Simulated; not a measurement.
# LiBC4N4, PBE: a self-consistent calculation at fixed positions

Program: an electronic-structure code (development build), plane waves with its own PAW datasets. The cell is disordered. It was generated, and needn't be a real material.

## Input

Lengths are in Å, energies in eV and positions fractional. Keys for the starting density, mixing and convergence are left out.

```yaml
crystal:
  lattice:
    - [5.90312, -1.537463, -1.358747]
    - [1.04975, 5.637828, 0.03852]
    - [-0.796847, -0.67511, 5.261389]
  atoms:
    - { symbol: Li, position: [0.66552, 0.09878, 0.566531] }
    - { symbol: B, position: [0.473233, 0.92264, 0.969547] }
    - { symbol: C, position: [0.947435, 0.953104, 0.06918] }
    - { symbol: C, position: [0.992385, 0.53647, 0.840004] }
    - { symbol: C, position: [0.576574, 0.600169, 0.649075] }
    - { symbol: C, position: [0.125511, 0.992229, 0.575345] }
    - { symbol: "N", position: [0.840608, 0.593664, 0.241816] }
    - { symbol: "N", position: [0.404097, 0.453807, 0.970836] }
    - { symbol: "N", position: [0.278512, 0.729888, 0.277384] }
    - { symbol: "N", position: [0.170211, 0.409305, 0.492729] }
kpoints:
  mp_grid: { grid: [3, 3, 4], shift: [0.5, 0.0, 0.5] }
magnetization:
  spin_polarized: false
scf:
  occupations: { method: fermi_dirac }
  lower_state_search: "off"
hamiltonian:
  pseudopotentials: { kind: paw }
  xc: pbe
basis:
  ecutwfc: 420
```

## Result

- Free energy: -2854.9711 eV per cell, -285.4971 eV per atom (its zero depends on the PAW datasets)
- Energy extrapolated to zero smearing: -2854.8345 eV per cell
- Valence electrons: 42
- k-points at the start of the run: 18
- Spin: not polarised

Electrons near each atom are the smooth valence density's integral over a sphere (radii in Å: Li 1.40, B 1.15, C 1.06, N 1.02). The spheres may overlap, only waves up to 11 Å⁻¹ are summed, and the values aren't ionic charges.

| Atom | Electrons |
|---|---|
| Li 1 | 2.17 |
| B 2 | 1.83 |
| C 3 | 2.85 |
| C 4 | 2.83 |
| C 5 | 2.87 |
| C 6 | 2.86 |
| N 7 | 4.05 |
| N 8 | 4.06 |
| N 9 | 4.08 |
| N 10 | 4.05 |

Long-wave Fourier components of the smooth valence density, as its integral over the cell times exp(-iG·r), in electrons:

| h k l | d, Å | Re | Im |
|---|---|---|---|
| 1 0 0 | 5.869 | 2.57 | -5.01 |
| 0 1 0 | 5.630 | -7.77 | 6.71 |
| 0 0 1 | 4.997 | -0.66 | -1.33 |
| 1 0 -1 | 4.658 | -1.32 | 5.15 |
| 1 -1 0 | 4.343 | 1.75 | 1.41 |
| 0 1 -1 | 4.116 | -5.48 | 2.01 |
| 1 1 0 | 3.831 | 0.90 | 1.77 |
| 1 1 -1 | 3.711 | 1.39 | 4.02 |
| 1 -1 -1 | 3.478 | 3.75 | -4.63 |
| 0 1 1 | 3.447 | 3.68 | 2.26 |
| 1 0 1 | 3.296 | -2.43 | -0.57 |
| 1 -1 1 | 3.109 | 0.39 | 0.51 |
| 2 0 -1 | 3.013 | 0.33 | 4.99 |
| 2 0 0 | 2.934 | 0.11 | 0.84 |

This state isn't known to be the ground state.
